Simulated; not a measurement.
# Ce2H2Te4, PBE: a self-consistent calculation at fixed positions

Program: an electronic-structure code (development build), plane waves with its own PAW datasets. The cell is disordered. It was generated, and needn't be a real material.

## Input

Lengths are in Å, energies in eV and positions fractional. Keys for the starting density, mixing and convergence are left out.

```yaml
crystal:
  lattice:
    - [5.965164, -0.643963, 0.266068]
    - [-0.710403, 6.366403, -0.304794]
    - [0.836006, 0.593045, 6.229995]
  atoms:
    - { symbol: Ce, position: [0.472429, 0.637158, 0.195386] }
    - { symbol: Ce, position: [0.843484, 0.267942, 0.400619] }
    - { symbol: H, position: [0.172133, 0.07741, 0.538374] }
    - { symbol: H, position: [0.92188, 0.773176, 0.973452] }
    - { symbol: Te, position: [0.872795, 0.76751, 0.612917] }
    - { symbol: Te, position: [0.391062, 0.867868, 0.683387] }
    - { symbol: Te, position: [0.327855, 0.38362, 0.703901] }
    - { symbol: Te, position: [0.412953, 0.12711, 0.073978] }
kpoints:
  mp_grid: { grid: [3, 3, 3], shift: [0.5, 0.0, 0.0] }
magnetization:
  spin_polarized: false
scf:
  occupations: { method: fermi_dirac }
  lower_state_search: "off"
hamiltonian:
  pseudopotentials: { kind: paw }
  xc: pbe
basis:
  ecutwfc: 420
```

## Result

- Free energy: -41102.7412 eV per cell, -5137.8426 eV per atom (its zero depends on the PAW datasets)
- Energy extrapolated to zero smearing: -41102.4020 eV per cell
- Valence electrons: 90
- k-points at the start of the run: 14
- Spin: not polarised

Electrons near each atom are the smooth valence density's integral over a sphere (radii in Å: Ce 1.40, H 0.66, Te 1.40). The spheres may overlap, only waves up to 11 Å⁻¹ are summed, and the values aren't ionic charges.

| Atom | Electrons |
|---|---|
| Ce 1 | 9.23 |
| Ce 2 | 9.22 |
| H 3 | 0.53 |
| H 4 | 0.54 |
| Te 5 | 14.00 |
| Te 6 | 14.07 |
| Te 7 | 14.05 |
| Te 8 | 14.12 |

Long-wave Fourier components of the smooth valence density, as its integral over the cell times exp(-iG·r), in electrons:

| h k l | d, Å | Re | Im |
|---|---|---|---|
| 0 1 0 | 6.243 | 4.16 | 3.21 |
| 0 0 1 | 6.212 | -12.1 | 15.0 |
| 1 0 0 | 5.769 | -21.6 | -12.4 |
| 1 -1 0 | 4.817 | 4.91 | -4.96 |
| 1 0 1 | 4.656 | -4.48 | -9.71 |
| 0 1 1 | 4.567 | -6.95 | -8.35 |
| 0 1 -1 | 4.256 | 15.4 | -10.1 |
| 1 -1 1 | 3.990 | -0.46 | 0.06 |
| 1 0 -1 | 3.898 | -24.6 | -9.93 |
| 1 1 0 | 3.826 | -12.0 | 3.24 |
| 1 -1 -1 | 3.646 | -3.07 | -14.0 |
| 1 1 1 | 3.519 | -15.3 | -8.74 |
| 0 2 0 | 3.121 | -15.3 | 7.70 |
| 0 0 2 | 3.106 | -7.95 | -28.1 |

This state isn't known to be the ground state.
